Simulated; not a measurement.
# Na4F4Se4, r2SCAN: a self-consistent calculation at fixed positions

Program: an electronic-structure code (development build), plane waves with its own PAW datasets. The cell is a known structure type with other elements put in, at an estimated volume. It was generated, and needn't be a real material.

## Input

Lengths are in Å, energies in eV and positions fractional. Keys for the starting density, mixing and convergence are left out.

```yaml
crystal:
  lattice:
    - [4.057856, 0.0, 0.0]
    - [-2.028928, 3.514211, 0.0]
    - [0.0, 0.0, 16.675969]
  atoms:
    - { symbol: Na, position: [0.0, 0.0, 0.0] }
    - { symbol: Na, position: [0.0, 0.0, 0.5] }
    - { symbol: F, position: [0.0, 0.0, 0.25] }
    - { symbol: F, position: [0.0, 0.0, 0.75] }
    - { symbol: Na, position: [0.3333, 0.6667, 0.25] }
    - { symbol: Na, position: [0.6666, 0.3333, 0.75] }
    - { symbol: F, position: [0.3333, 0.6667, 0.75] }
    - { symbol: F, position: [0.6666, 0.3333, 0.25] }
    - { symbol: Se, position: [0.3333, 0.6667, 0.0852] }
    - { symbol: Se, position: [0.6666, 0.3333, 0.5852] }
    - { symbol: Se, position: [0.3333, 0.6667, 0.4148] }
    - { symbol: Se, position: [0.6667, 0.3334, 0.9148] }
kpoints:
  mp_grid: { grid: [5, 5, 1], shift: [0.0, 0.0, 0.5] }
magnetization:
  spin_polarized: false
scf:
  occupations: { method: fermi_dirac }
  lower_state_search: "off"
hamiltonian:
  pseudopotentials: { kind: paw }
  xc: r2scan
basis:
  ecutwfc: 500
```

## Result

- Free energy: -31100.6826 eV per cell, -2591.7236 eV per atom (its zero depends on the PAW datasets)
- Energy extrapolated to zero smearing: -31100.3343 eV per cell
- Valence electrons: 128
- k-points at the start of the run: 13
- Spin: not polarised

Electrons near each atom are the smooth valence density's integral over a sphere (radii in Å: Na 1.40, F 0.96, Se 1.40). The spheres may overlap, only waves up to 11 Å⁻¹ are summed, and the values aren't ionic charges.

| Atom | Electrons |
|---|---|
| Na 1 | 8.49 |
| Na 2 | 8.49 |
| F 3 | 6.56 |
| F 4 | 6.56 |
| Na 5 | 8.44 |
| Na 6 | 8.44 |
| F 7 | 6.55 |
| F 8 | 6.55 |
| Se 9 | 14.65 |
| Se 10 | 14.65 |
| Se 11 | 14.65 |
| Se 12 | 14.65 |

Long-wave Fourier components of the smooth valence density, as its integral over the cell times exp(-iG·r), in electrons:

| h k l | d, Å | Re | Im |
|---|---|---|---|
| 0 0 2 | 8.338 | 1.36 | 0.00 |
| 0 0 4 | 4.169 | 27.3 | 0.00 |
| 0 1 0 | 3.514 | -10.7 | 0.00 |
| 1 0 0 | 3.514 | -10.7 | -0.01 |
| 1 -1 0 | 3.514 | -10.7 | -0.01 |
| 0 1 1 | 3.439 | 22.5 | 0.00 |
| 0 1 -1 | 3.439 | -22.6 | 0.01 |
| 1 0 1 | 3.439 | -22.5 | 0.00 |
| 1 0 -1 | 3.439 | 22.6 | 0.01 |
| 1 -1 1 | 3.439 | 22.5 | 0.01 |
| 1 -1 -1 | 3.439 | -22.5 | -0.01 |
| 0 1 2 | 3.238 | 3.92 | 0.00 |
| 0 1 -2 | 3.238 | 3.92 | 0.01 |
| 1 0 2 | 3.238 | 3.92 | 0.01 |

This state isn't known to be the ground state.
